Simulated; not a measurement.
# Cs3Se2O7H, r2SCAN: a self-consistent calculation at fixed positions

Program: an electronic-structure code (development build), plane waves with its own PAW datasets. The cell is a crystal's, with a point defect. It was generated, and needn't be a real material.

## Input

Lengths are in Å, energies in eV and positions fractional. Keys for the starting density, mixing and convergence are left out.

```yaml
crystal:
  lattice:
    - [5.34263, 3.093584, 0.053302]
    - [5.427506, -3.238405, 0.053807]
    - [3.113588, -0.042282, -7.829968]
  atoms:
    - { symbol: Cs, position: [0.994984, 0.019117, 0.987633] }
    - { symbol: Cs, position: [0.207972, 0.210478, 0.386131] }
    - { symbol: Cs, position: [0.79126, 0.813612, 0.600023] }
    - { symbol: Se, position: [0.426298, 0.438287, 0.77527] }
    - { symbol: Se, position: [0.560824, 0.594845, 0.234849] }
    - { symbol: O, position: [0.704997, 0.294391, 0.295916] }
    - { symbol: O, position: [0.740155, 0.270222, 0.693729] }
    - { symbol: O, position: [0.3191, 0.708772, 0.698284] }
    - { symbol: O, position: [0.415701, 0.366625, 0.987058] }
    - { symbol: O, position: [0.607993, 0.623836, 0.011656] }
    - { symbol: O, position: [0.278695, 0.269281, 0.743709] }
    - { symbol: O, position: [0.711351, 0.697369, 0.254236] }
    - { symbol: H, position: [0.486998, 0.535274, 0.00193] }
kpoints:
  mp_grid: { grid: [4, 4, 3], shift: [0.5, 0.5, 0.5] }
magnetization:
  spin_polarized: false
scf:
  occupations: { method: fermi_dirac }
  lower_state_search: "off"
hamiltonian:
  pseudopotentials: { kind: paw }
  xc: r2scan
total_charge: 2
basis:
  ecutwfc: 500
```

## Result

- Free energy: -32013.4669 eV per cell, -2462.5744 eV per atom (its zero depends on the PAW datasets)
- Energy extrapolated to zero smearing: -32013.2941 eV per cell
- Valence electrons: 100
- k-points at the start of the run: 24
- Spin: not polarised

Electrons near each atom are the smooth valence density's integral over a sphere (radii in Å: Cs 1.40, Se 1.40, O 0.95, H 0.66). The spheres may overlap, only waves up to 11 Å⁻¹ are summed, and the values aren't ionic charges.

| Atom | Electrons |
|---|---|
| Cs 1 | 6.65 |
| Cs 2 | 6.64 |
| Cs 3 | 6.64 |
| Se 4 | 17.93 |
| Se 5 | 17.93 |
| O 6 | 5.70 |
| O 7 | 5.60 |
| O 8 | 5.96 |
| O 9 | 5.73 |
| O 10 | 5.71 |
| O 11 | 5.49 |
| O 12 | 6.11 |
| H 13 | 0.76 |

Long-wave Fourier components of the smooth valence density, as its integral over the cell times exp(-iG·r), in electrons:

| h k l | d, Å | Re | Im |
|---|---|---|---|
| 0 0 1 | 7.861 | 6.08 | 5.44 |
| 0 1 0 | 5.417 | -28.1 | -4.44 |
| 1 0 0 | 5.296 | -31.7 | 5.71 |
| 1 1 1 | 5.158 | -15.8 | 6.32 |
| 1 1 0 | 5.023 | 21.1 | -3.62 |
| 0 1 1 | 4.931 | 4.65 | 1.13 |
| 1 0 1 | 4.838 | 11.7 | -1.59 |
| 0 1 -1 | 4.103 | -18.6 | 0.68 |
| 1 0 -1 | 4.051 | -26.9 | -1.84 |
| 0 0 2 | 3.930 | -28.3 | -1.37 |
| 1 1 2 | 3.838 | -14.0 | 1.44 |
| 1 1 -1 | 3.674 | 34.2 | -6.02 |
| 0 1 2 | 3.523 | 34.2 | 0.82 |
| 1 0 2 | 3.489 | 28.9 | -2.08 |

This state isn't known to be the ground state.
